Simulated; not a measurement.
# Cu2O4Rb2, r2SCAN with spin-orbit coupling: a self-consistent calculation at fixed positions

Program: an electronic-structure code (development build), plane waves with its own PAW datasets. The cell is strained, with displaced atoms. It was generated, and needn't be a real material.

## Input

Lengths are in Å, energies in eV and positions fractional. Keys for the starting density, mixing and convergence are left out.

```yaml
crystal:
  lattice:
    - [4.719537, 0.03069, 0.031551]
    - [2.321181, -6.060574, -0.067787]
    - [-0.035841, -0.075498, -5.291103]
  atoms:
    - { symbol: Cu, position: [0.006851, 0.997236, 0.749349], spin: 1, spin_axis: [-0.00677, -0.01427, -0.99988] }
    - { symbol: Cu, position: [0.002712, 0.997709, 0.250666], spin: 1, spin_axis: [-0.00677, -0.01427, -0.99988] }
    - { symbol: O, position: [0.093913, 0.796379, 0.002862] }
    - { symbol: O, position: [0.896158, 0.210757, 0.499233] }
    - { symbol: O, position: [0.896589, 0.207172, 0.997789] }
    - { symbol: O, position: [0.10345, 0.789986, 0.493467] }
    - { symbol: Rb, position: [0.302889, 0.39262, 0.742945] }
    - { symbol: Rb, position: [0.701808, 0.615732, 0.25445] }
kpoints:
  mp_grid: { grid: [4, 3, 4], shift: [0.0, 0.5, 0.5] }
magnetization:
  noncollinear: true
  spin_orbit: true
scf:
  occupations: { method: fermi_dirac }
hamiltonian:
  pseudopotentials: { kind: paw_fr }
  xc: r2scan
basis:
  ecutwfc: 500
```

## Result

- Free energy: -22079.7621 eV per cell, -2759.9703 eV per atom (its zero depends on the PAW datasets)
- Energy extrapolated to zero smearing: -22079.7615 eV per cell
- Valence electrons: 80
- k-points at the start of the run: 48
- Spin: spinor wavefunctions, with every site's spin moment under 0.01 μB

Electrons near each atom are the smooth valence density's integral over a sphere (radii in Å: Cu 1.40, O 0.95, Rb 1.40). The spheres may overlap, only waves up to 11 Å⁻¹ are summed, and the values aren't ionic charges.

| Atom | Electrons |
|---|---|
| Cu 1 | 19.89 |
| Cu 2 | 20.04 |
| O 3 | 5.68 |
| O 4 | 5.65 |
| O 5 | 5.64 |
| O 6 | 5.68 |
| Rb 7 | 7.50 |
| Rb 8 | 7.50 |

Long-wave Fourier components of the smooth valence density, as the integral over the cell of the density times exp(-iG·r), in electrons:

| h k l | d, Å | Re | Im |
|---|---|---|---|
| 0 1 0 | 6.074 | 30.0 | 0.78 |
| 0 0 1 | 5.289 | -0.63 | -0.29 |
| 1 0 0 | 4.418 | 46.3 | -0.66 |
| 1 1 0 | 4.380 | 45.0 | -0.12 |
| 0 1 1 | 4.045 | 8.13 | -0.23 |
| 0 1 -1 | 3.935 | -6.98 | 0.28 |
| 1 0 -1 | 3.429 | -9.36 | 0.64 |
| 1 1 -1 | 3.377 | 8.40 | -0.10 |
| 1 1 1 | 3.370 | -8.39 | 0.26 |
| 1 0 1 | 3.354 | 9.46 | -0.03 |
| 1 -1 0 | 3.092 | 29.7 | -1.39 |
| 1 2 0 | 3.054 | 29.2 | -0.46 |
| 0 2 0 | 3.037 | 14.4 | 1.06 |
| 1 -1 -1 | 2.705 | 3.84 | -0.14 |

This state isn't known to be the ground state.
